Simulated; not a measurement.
# Si3C3, r2SCAN: a self-consistent calculation at fixed positions

Program: an electronic-structure code (development build), plane waves with its own PAW datasets. The cell is a slab in vacuum. It was generated, and needn't be a real material.

## Input

Lengths are in Å, energies in eV and positions fractional. Keys for the starting density, mixing and convergence are left out.

```yaml
crystal:
  lattice:
    - [3.118327, 0.0, 0.0]
    - [1.552417, -2.70213, 0.0]
    - [0.0, 0.0, 22.95497838]
  atoms:
    - { symbol: Si, position: [0.052131, 0.165506, 0.37029005] }
    - { symbol: Si, position: [0.449562, 0.413894, 0.47722726] }
    - { symbol: Si, position: [0.837114, 0.82938, 0.59143249] }
    - { symbol: C, position: [0.42282, 0.421496, 0.39832861] }
    - { symbol: C, position: [0.785779, 0.763938, 0.51269706] }
    - { symbol: C, position: [0.193611, 0.112282, 0.62970995] }
kpoints:
  mp_grid: { grid: [7, 7, 1], shift: [0.5, 0.5, 0.0] }
magnetization:
  spin_polarized: false
scf:
  occupations: { method: fermi_dirac }
  lower_state_search: "off"
hamiltonian:
  pseudopotentials: { kind: paw }
  xc: r2scan
efield:
  axis: 3
  dipole_correction: true
basis:
  ecutwfc: 500
```

## Result

- Free energy: -2667.8092 eV per cell, -444.6349 eV per atom (its zero depends on the PAW datasets)
- Energy extrapolated to zero smearing: -2667.7453 eV per cell
- Valence electrons: 24
- k-points at the start of the run: 25
- Spin: not polarised

Electrons near each atom are the smooth valence density's integral over a sphere (radii in Å: Si 1.40, C 1.06). The spheres may overlap, only waves up to 11 Å⁻¹ are summed, and the values aren't ionic charges.

| Atom | Electrons |
|---|---|
| Si 1 | 3.98 |
| Si 2 | 4.28 |
| Si 3 | 4.11 |
| C 4 | 4.25 |
| C 5 | 4.11 |
| C 6 | 3.64 |

Long-wave Fourier components of the smooth valence density, as its integral over the cell times exp(-iG·r), in electrons:

| h k l | d, Å | Re | Im |
|---|---|---|---|
| 0 0 1 | 22.955 | -19.7 | -0.42 |
| 0 0 2 | 11.477 | 9.41 | 0.55 |
| 0 0 3 | 7.652 | 0.53 | -0.47 |
| 0 0 4 | 5.739 | -5.22 | 0.38 |
| 0 0 5 | 4.591 | 3.87 | -0.22 |
| 0 0 6 | 3.826 | 0.67 | -0.30 |
| 0 0 7 | 3.279 | -4.73 | 1.25 |
| 0 0 8 | 2.869 | 6.20 | -2.20 |
| 1 0 0 | 2.704 | -0.41 | -0.67 |
| 0 1 0 | 2.702 | -0.08 | -0.59 |
| 1 1 0 | 2.698 | -1.31 | 1.06 |
| 1 0 1 | 2.685 | 0.57 | 1.40 |
| 1 0 -1 | 2.685 | 0.44 | -1.61 |
| 0 1 1 | 2.684 | -0.34 | 2.17 |

This state isn't known to be the ground state.
